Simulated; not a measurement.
# AuHSe2, PBE: a self-consistent calculation at fixed positions

Program: an electronic-structure code (development build), plane waves with its own PAW datasets. The cell is a known structure type with other elements put in, then strained and with its atoms displaced. It was generated, and needn't be a real material.

## Input

Lengths are in Å, energies in eV and positions fractional. Keys for the starting density, mixing and convergence are left out.

```yaml
crystal:
  lattice:
    - [1.687775, 2.959208, -0.038334]
    - [-1.751806, 2.996176, -0.026845]
    - [-1.754067, 0.933733, 7.038914]
  atoms:
    - { symbol: Au, position: [0.79642, 0.375934, 0.474928] }
    - { symbol: H, position: [0.414796, 0.271451, 0.028246] }
    - { symbol: Se, position: [0.982754, 0.072565, 0.83972] }
    - { symbol: Se, position: [0.754192, 0.573603, 0.161155] }
kpoints:
  mp_grid: { grid: [6, 6, 3], shift: [0.0, 0.0, 0.0] }
magnetization:
  spin_polarized: false
scf:
  occupations: { method: tetrahedron }
  lower_state_search: "off"
hamiltonian:
  pseudopotentials: { kind: paw }
  xc: pbe
basis:
  ecutwfc: 420
```

## Result

- Free energy: -24100.3558 eV per cell, -6025.0889 eV per atom (its zero depends on the PAW datasets)
- Valence electrons: 52
- k-points at the start of the run: 56
- Spin: not polarised

Electrons near each atom are the smooth valence density's integral over a sphere (radii in Å: Au 1.40, H 0.66, Se 1.40). The spheres may overlap, only waves up to 11 Å⁻¹ are summed, and the values aren't ionic charges.

| Atom | Electrons |
|---|---|
| Au 1 | 17.92 |
| H 2 | 0.48 |
| Se 3 | 14.76 |
| Se 4 | 15.10 |

Long-wave Fourier components of the smooth valence density, as its integral over the cell times exp(-iG·r), in electrons:

| h k l | d, Å | Re | Im |
|---|---|---|---|
| 0 0 1 | 7.043 | -0.53 | -2.89 |
| 0 0 2 | 3.521 | 2.95 | 3.98 |
| 0 1 1 | 2.974 | 14.8 | 25.1 |
| 1 1 0 | 2.957 | 10.2 | -22.8 |
| 1 0 0 | 2.915 | 13.6 | 22.3 |
| 0 1 0 | 2.895 | -8.10 | -8.43 |
| 1 0 -1 | 2.854 | -7.49 | -12.8 |
| 1 1 1 | 2.849 | -8.98 | 15.1 |
| 1 1 -1 | 2.618 | 3.48 | -8.04 |
| 0 1 2 | 2.607 | 3.05 | 6.27 |
| 1 0 1 | 2.557 | 10.8 | 3.59 |
| 0 1 -1 | 2.455 | 0.79 | -9.15 |
| 1 0 -2 | 2.438 | -6.37 | -5.29 |
| 1 1 2 | 2.409 | 0.40 | 10.6 |

This state isn't known to be the ground state.
